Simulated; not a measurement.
# HgO2Rb2, PBE: a self-consistent calculation at fixed positions

Program: an electronic-structure code (development build), plane waves with its own PAW datasets. The cell is strained, with displaced atoms. It was generated, and needn't be a real material.

## Input

Lengths are in Å, energies in eV and positions fractional. Keys for the starting density, mixing and convergence are left out.

```yaml
crystal:
  lattice:
    - [0.011665, 4.169136, -0.085096]
    - [4.106358, 0.011665, -0.120962]
    - [2.267078, 2.236774, -7.326943]
  atoms:
    - { symbol: Hg, position: [0.977638, 0.015203, 0.998398] }
    - { symbol: O, position: [0.13146, 0.137283, 0.725369] }
    - { symbol: O, position: [0.880212, 0.84124, 0.261644] }
    - { symbol: Rb, position: [0.294984, 0.336116, 0.326513] }
    - { symbol: Rb, position: [0.67222, 0.652938, 0.659397] }
kpoints:
  mp_grid: { grid: [5, 5, 3], shift: [0.0, 0.0, 0.0] }
magnetization:
  spin_polarized: false
scf:
  occupations: { method: fermi_dirac }
  lower_state_search: "off"
hamiltonian:
  pseudopotentials: { kind: paw }
  xc: pbe
basis:
  ecutwfc: 420
```

## Result

- Free energy: -21483.1090 eV per cell, -4296.6218 eV per atom (its zero depends on the PAW datasets)
- Energy extrapolated to zero smearing: -21483.1090 eV per cell
- Valence electrons: 50
- k-points at the start of the run: 38
- Spin: not polarised

Electrons near each atom are the smooth valence density's integral over a sphere (radii in Å: Hg 1.40, O 0.95, Rb 1.40). The spheres may overlap, only waves up to 11 Å⁻¹ are summed, and the values aren't ionic charges.

| Atom | Electrons |
|---|---|
| Hg 1 | 18.95 |
| O 2 | 5.58 |
| O 3 | 5.62 |
| Rb 4 | 7.49 |
| Rb 5 | 7.48 |

Long-wave Fourier components of the smooth valence density, as the integral over the cell of the density times exp(-iG·r), in electrons:

| h k l | d, Å | Re | Im |
|---|---|---|---|
| 0 0 1 | 7.210 | 9.18 | -0.19 |
| 1 0 1 | 4.047 | 14.7 | 1.30 |
| 0 1 1 | 4.006 | 17.6 | -0.86 |
| 1 0 0 | 3.960 | 18.1 | 1.40 |
| 0 1 0 | 3.886 | 15.0 | -1.21 |
| 0 0 2 | 3.605 | -0.94 | -0.98 |
| 0 1 2 | 3.213 | 14.9 | -0.96 |
| 1 0 2 | 3.213 | 13.8 | 3.46 |
| 1 0 -1 | 3.087 | 14.0 | 2.72 |
| 0 1 -1 | 3.034 | 13.1 | -1.63 |
| 1 1 1 | 2.929 | 28.9 | 2.75 |
| 1 -1 0 | 2.917 | 28.4 | 2.48 |
| 1 1 2 | 2.782 | 7.74 | -0.05 |
| 1 -1 -1 | 2.716 | 6.47 | 2.41 |

This state isn't known to be the ground state.
